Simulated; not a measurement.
# Na4Cu4H4, PBE: a self-consistent calculation at fixed positions

Program: an electronic-structure code (development build), plane waves with its own PAW datasets. The cell is a known structure type with other elements put in, then strained and with its atoms displaced. It was generated, and needn't be a real material.

## Input

Lengths are in Å, energies in eV and positions fractional. Keys for the starting density, mixing and convergence are left out.

```yaml
crystal:
  lattice:
    - [-0.017302, 0.049992, 4.690441]
    - [4.013132, -4.018191, 2.28739]
    - [4.05784, 4.045597, -2.317128]
  atoms:
    - { symbol: Na, position: [0.693639, 0.23232, 0.16955] }
    - { symbol: Na, position: [0.016902, 0.199395, 0.793003] }
    - { symbol: Na, position: [0.74991, 0.821367, 0.831508] }
    - { symbol: Na, position: [0.483565, 0.792525, 0.179935] }
    - { symbol: Cu, position: [0.096407, 0.495176, 0.238372] }
    - { symbol: Cu, position: [0.423826, 0.209511, 0.501373] }
    - { symbol: Cu, position: [0.339263, 0.512635, 0.792161] }
    - { symbol: Cu, position: [0.081083, 0.767589, 0.48462] }
    - { symbol: H, position: [0.213403, 0.78133, 0.824327] }
    - { symbol: H, position: [0.9891, 0.792535, 0.225814] }
    - { symbol: H, position: [0.220909, 0.233895, 0.200902] }
    - { symbol: H, position: [0.545795, 0.225758, 0.796152] }
kpoints:
  mp_grid: { grid: [5, 3, 3], shift: [0.0, 0.5, 0.0] }
magnetization:
  spin_polarized: false
scf:
  occupations: { method: fermi_dirac }
  lower_state_search: "off"
hamiltonian:
  pseudopotentials: { kind: paw }
  xc: pbe
basis:
  ecutwfc: 420
```

## Result

- Free energy: -32506.8210 eV per cell, -2708.9018 eV per atom (its zero depends on the PAW datasets)
- Energy extrapolated to zero smearing: -32506.7760 eV per cell
- Valence electrons: 116
- k-points at the start of the run: 23
- Spin: not polarised

Electrons near each atom are the smooth valence density's integral over a sphere (radii in Å: Na 1.40, Cu 1.40, H 0.66). The spheres may overlap, only waves up to 11 Å⁻¹ are summed, and the values aren't ionic charges.

| Atom | Electrons |
|---|---|
| Na 1 | 8.45 |
| Na 2 | 8.43 |
| Na 3 | 8.41 |
| Na 4 | 8.48 |
| Cu 5 | 19.12 |
| Cu 6 | 18.71 |
| Cu 7 | 18.84 |
| Cu 8 | 18.93 |
| H 9 | 0.70 |
| H 10 | 0.73 |
| H 11 | 0.73 |
| H 12 | 0.70 |

Long-wave Fourier components of the smooth valence density, as its integral over the cell times exp(-iG·r), in electrons:

| h k l | d, Å | Re | Im |
|---|---|---|---|
| 0 0 1 | 5.741 | -14.8 | -1.75 |
| 0 1 0 | 5.702 | -19.1 | 0.66 |
| 1 0 0 | 4.098 | 2.29 | -27.0 |
| 1 0 -1 | 4.068 | -6.17 | 25.7 |
| 0 1 -1 | 4.056 | -8.85 | -2.11 |
| 1 1 0 | 4.042 | -4.77 | 40.5 |
| 0 1 1 | 4.035 | -6.83 | 3.75 |
| 1 1 -1 | 4.023 | 5.40 | -37.1 |
| 1 0 1 | 2.895 | -0.49 | 7.49 |
| 1 -1 0 | 2.894 | -7.41 | 5.97 |
| 1 -1 -1 | 2.880 | 11.4 | 3.20 |
| 1 1 1 | 2.871 | 0.69 | -7.53 |
| 0 0 2 | 2.871 | -16.8 | 6.36 |
| 1 0 -2 | 2.863 | -11.7 | -6.71 |

This state isn't known to be the ground state.
